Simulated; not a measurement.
# Rb2Se2Cu2S6, RPBE: a self-consistent calculation at fixed positions

Program: an electronic-structure code (development build), plane waves with its own PAW datasets. The cell is a known structure type with other elements put in, at an estimated volume. It was generated, and needn't be a real material.

## Input

Lengths are in Å, energies in eV and positions fractional. Keys for the starting density, mixing and convergence are left out.

```yaml
crystal:
  lattice:
    - [3.967111, 0.0, 0.0]
    - [1.983555, -7.160941, 0.0]
    - [0.0, 0.0, -10.240885]
  atoms:
    - { symbol: Rb, position: [0.74197, 0.51606, 0.75] }
    - { symbol: Rb, position: [0.25803, 0.48394, 0.25] }
    - { symbol: Se, position: [0.0, 0.0, 0.0] }
    - { symbol: Se, position: [0.0, 0.0, 0.5] }
    - { symbol: Cu, position: [0.46497, 0.07006, 0.75] }
    - { symbol: Cu, position: [0.53503, 0.92994, 0.25] }
    - { symbol: S, position: [0.05852, 0.88296, 0.75] }
    - { symbol: S, position: [0.94148, 0.11704, 0.25] }
    - { symbol: S, position: [0.37889, 0.24222, 0.94099] }
    - { symbol: S, position: [0.62111, 0.75778, 0.44099] }
    - { symbol: S, position: [0.62111, 0.75778, 0.05901] }
    - { symbol: S, position: [0.37889, 0.24222, 0.55901] }
kpoints:
  mp_grid: { grid: [5, 3, 2], shift: [0.5, 0.5, 0.0] }
magnetization:
  spin_polarized: false
scf:
  occupations: { method: methfessel_paxton, width: 0.0724 }
  lower_state_search: "off"
hamiltonian:
  pseudopotentials: { kind: paw }
  xc: rpbe
basis:
  ecutwfc: 420
```

## Result

- Free energy: -36194.4339 eV per cell, -3016.2028 eV per atom (its zero depends on the PAW datasets)
- Energy extrapolated to zero smearing: -36194.4316 eV per cell
- Valence electrons: 124
- k-points at the start of the run: 16
- Spin: not polarised

Electrons near each atom are the smooth valence density's integral over a sphere (radii in Å: Rb 1.40, Se 1.40, Cu 1.40, S 1.32). The spheres may overlap, only waves up to 11 Å⁻¹ are summed, and the values aren't ionic charges.

| Atom | Electrons |
|---|---|
| Rb 1 | 7.48 |
| Rb 2 | 7.48 |
| Se 3 | 14.58 |
| Se 4 | 14.58 |
| Cu 5 | 18.62 |
| Cu 6 | 18.62 |
| S 7 | 5.26 |
| S 8 | 5.26 |
| S 9 | 5.18 |
| S 10 | 5.18 |
| S 11 | 5.18 |
| S 12 | 5.18 |

Long-wave Fourier components of the smooth valence density, as its integral over the cell times exp(-iG·r), in electrons:

| h k l | d, Å | Re | Im |
|---|---|---|---|
| 0 1 0 | 7.161 | 55.6 | 0.00 |
| 0 1 1 | 5.869 | 14.0 | 0.00 |
| 0 1 -1 | 5.869 | -14.0 | 0.00 |
| 0 0 2 | 5.120 | -15.9 | 0.00 |
| 0 1 2 | 4.165 | 1.87 | 0.00 |
| 0 1 -2 | 4.165 | 1.87 | 0.00 |
| 1 0 0 | 3.823 | -11.1 | 0.00 |
| 1 1 0 | 3.823 | -11.1 | 0.00 |
| 1 0 1 | 3.582 | 2.47 | 0.00 |
| 1 0 -1 | 3.582 | -2.47 | 0.00 |
| 1 1 1 | 3.582 | -2.47 | 0.00 |
| 1 1 -1 | 3.582 | 2.47 | 0.00 |
| 0 2 0 | 3.580 | 40.4 | 0.00 |
| 0 2 1 | 3.380 | 19.7 | 0.00 |

This state isn't known to be the ground state.
